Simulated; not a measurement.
# O8PrCu4Ba2, a composed functional: a self-consistent calculation at fixed positions

Program: an electronic-structure code (development build), plane waves with its own PAW datasets. The cell is strained, with displaced atoms. It was generated, and needn't be a real material.

## Input

Lengths are in Å, energies in eV and positions fractional. Keys for the starting density, mixing and convergence are left out.

```yaml
crystal:
  lattice:
    - [-3.79864, 0.045222, -0.068991]
    - [0.045443, -3.846594, 0.021759]
    - [0.219697, 1.847212, 13.332791]
  atoms:
    - { symbol: O, position: [0.479516, 0.038918, 0.110136] }
    - { symbol: O, position: [0.533993, 0.944169, 0.891514] }
    - { symbol: Pr, position: [0.482345, 0.502371, 0.00554] }
    - { symbol: Cu, position: [0.009984, 0.21414, 0.428306] }
    - { symbol: Cu, position: [0.011146, 0.823454, 0.571598] }
    - { symbol: Cu, position: [0.004387, 0.037206, 0.129201] }
    - { symbol: Cu, position: [0.995932, 0.950095, 0.87697] }
    - { symbol: O, position: [0.011171, 0.709562, 0.439465] }
    - { symbol: O, position: [0.019291, 0.281567, 0.567886] }
    - { symbol: O, position: [0.95325, 0.561235, 0.120423] }
    - { symbol: O, position: [0.0272, 0.442712, 0.881536] }
    - { symbol: O, position: [0.966689, 0.117296, 0.297331] }
    - { symbol: O, position: [0.007138, 0.858001, 0.708404] }
    - { symbol: Ba, position: [0.498795, 0.646403, 0.261089] }
    - { symbol: Ba, position: [0.506602, 0.351551, 0.744611] }
kpoints:
  mp_grid: { grid: [5, 5, 2], shift: [0.5, 0.0, 0.5] }
magnetization:
  spin_polarized: false
scf:
  occupations: { method: fermi_dirac }
  lower_state_search: "off"
hamiltonian:
  pseudopotentials: { kind: paw }
  xc:
    exchange: { pbe: { weight: 1.0, kappa: 0.544, mu: 0.1805 } }
    correlation: pbe
basis:
  ecutwfc: 420
```

## Result

- Free energy: -49628.0052 eV per cell, -3308.5337 eV per atom (its zero depends on the PAW datasets)
- Energy extrapolated to zero smearing: -49627.7820 eV per cell
- Valence electrons: 157
- k-points at the start of the run: 25
- Spin: not polarised

Electrons near each atom are the smooth valence density's integral over a sphere (radii in Å: O 0.95, Pr 1.40, Cu 1.40, Ba 1.40). The spheres may overlap, only waves up to 11 Å⁻¹ are summed, and the values aren't ionic charges.

| Atom | Electrons |
|---|---|
| O 1 | 5.73 |
| O 2 | 5.72 |
| Pr 3 | 10.55 |
| Cu 4 | 19.69 |
| Cu 5 | 19.85 |
| Cu 6 | 19.54 |
| Cu 7 | 19.57 |
| O 8 | 5.67 |
| O 9 | 5.67 |
| O 10 | 5.73 |
| O 11 | 5.71 |
| O 12 | 5.68 |
| O 13 | 5.63 |
| Ba 14 | 7.48 |
| Ba 15 | 7.49 |

Long-wave Fourier components of the smooth valence density, as the integral over the cell of the density times exp(-iG·r), in electrons:

| h k l | d, Å | Re | Im |
|---|---|---|---|
| 0 0 1 | 13.336 | 7.58 | -0.70 |
| 0 0 2 | 6.668 | 17.8 | -0.20 |
| 0 0 3 | 4.446 | -28.2 | 0.41 |
| 0 1 0 | 3.812 | 32.5 | 1.13 |
| 0 1 -1 | 3.800 | 19.1 | 1.93 |
| 1 0 0 | 3.796 | 65.7 | -1.89 |
| 1 0 -1 | 3.686 | -26.0 | 2.16 |
| 1 0 1 | 3.617 | -23.7 | 2.67 |
| 0 1 1 | 3.543 | -7.99 | 2.98 |
| 0 1 -2 | 3.516 | -12.6 | 2.05 |
| 1 0 -2 | 3.351 | 18.6 | -3.57 |
| 0 0 4 | 3.334 | -36.8 | 1.02 |
| 1 0 2 | 3.249 | 15.9 | -2.81 |
| 0 1 2 | 3.135 | 9.36 | -2.92 |

This state isn't known to be the ground state. Spin polarisation was switched off, and a magnetic state may lie much lower.
